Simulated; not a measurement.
# H4K2N2, r2SCAN: a self-consistent calculation at fixed positions

Program: an electronic-structure code (development build), plane waves with its own PAW datasets. The cell is disordered. It was generated, and needn't be a real material.

## Input

Lengths are in Å, energies in eV and positions fractional. Keys for the starting density, mixing and convergence are left out.

```yaml
crystal:
  lattice:
    - [4.113892, 1.203201, -1.146777]
    - [-0.035489, 6.173984, 0.856164]
    - [-0.336943, -0.475889, 4.963418]
  atoms:
    - { symbol: H, position: [0.727789, 0.781776, 0.999405] }
    - { symbol: H, position: [0.537539, 0.274779, 0.751801] }
    - { symbol: H, position: [0.771643, 0.395831, 0.873549] }
    - { symbol: H, position: [0.942131, 0.050158, 0.905071] }
    - { symbol: K, position: [0.199578, 0.646577, 0.829003] }
    - { symbol: K, position: [0.010801, 0.191748, 0.389996] }
    - { symbol: "N", position: [0.459397, 0.506204, 0.416564] }
    - { symbol: "N", position: [0.720164, 0.67904, 0.303938] }
kpoints:
  mp_grid: { grid: [5, 3, 4], shift: [0.5, 0.0, 0.5] }
magnetization:
  spin_polarized: false
scf:
  occupations: { method: fermi_dirac, width: 0.0173 }
  lower_state_search: "off"
hamiltonian:
  pseudopotentials: { kind: paw }
  xc: r2scan
basis:
  ecutwfc: 500
```

## Result

- Free energy: -3908.1311 eV per cell, -488.5164 eV per atom (its zero depends on the PAW datasets)
- Energy extrapolated to zero smearing: -3908.1290 eV per cell
- Valence electrons: 32
- k-points at the start of the run: 30
- Spin: not polarised

Electrons near each atom are the smooth valence density's integral over a sphere (radii in Å: H 0.66, K 1.40, N 1.02). The spheres may overlap, only waves up to 11 Å⁻¹ are summed, and the values aren't ionic charges.

| Atom | Electrons |
|---|---|
| H 1 | 0.49 |
| H 2 | 0.48 |
| H 3 | 0.48 |
| H 4 | 0.55 |
| K 5 | 7.91 |
| K 6 | 7.84 |
| N 7 | 4.29 |
| N 8 | 4.31 |

Long-wave Fourier components of the smooth valence density, as the integral over the cell of the density times exp(-iG·r), in electrons:

| h k l | d, Å | Re | Im |
|---|---|---|---|
| 0 1 0 | 6.016 | -8.18 | 2.57 |
| 0 0 1 | 4.649 | -4.94 | -2.68 |
| 1 0 0 | 4.023 | 3.64 | -1.44 |
| 0 1 1 | 3.940 | -2.39 | 4.45 |
| 1 1 0 | 3.833 | 6.76 | -2.06 |
| 1 0 -1 | 3.805 | -6.63 | -1.57 |
| 0 1 -1 | 3.463 | 4.08 | 6.20 |
| 1 1 -1 | 3.434 | 7.82 | 2.25 |
| 1 -1 -1 | 3.035 | -8.77 | 7.10 |
| 0 2 0 | 3.008 | -4.29 | -10.5 |
| 1 -1 0 | 3.004 | 4.28 | 5.98 |
| 1 2 0 | 2.778 | -8.28 | -6.04 |
| 0 2 1 | 2.693 | -0.31 | 2.76 |
| 1 1 1 | 2.637 | -8.52 | 7.79 |

This state isn't known to be the ground state.
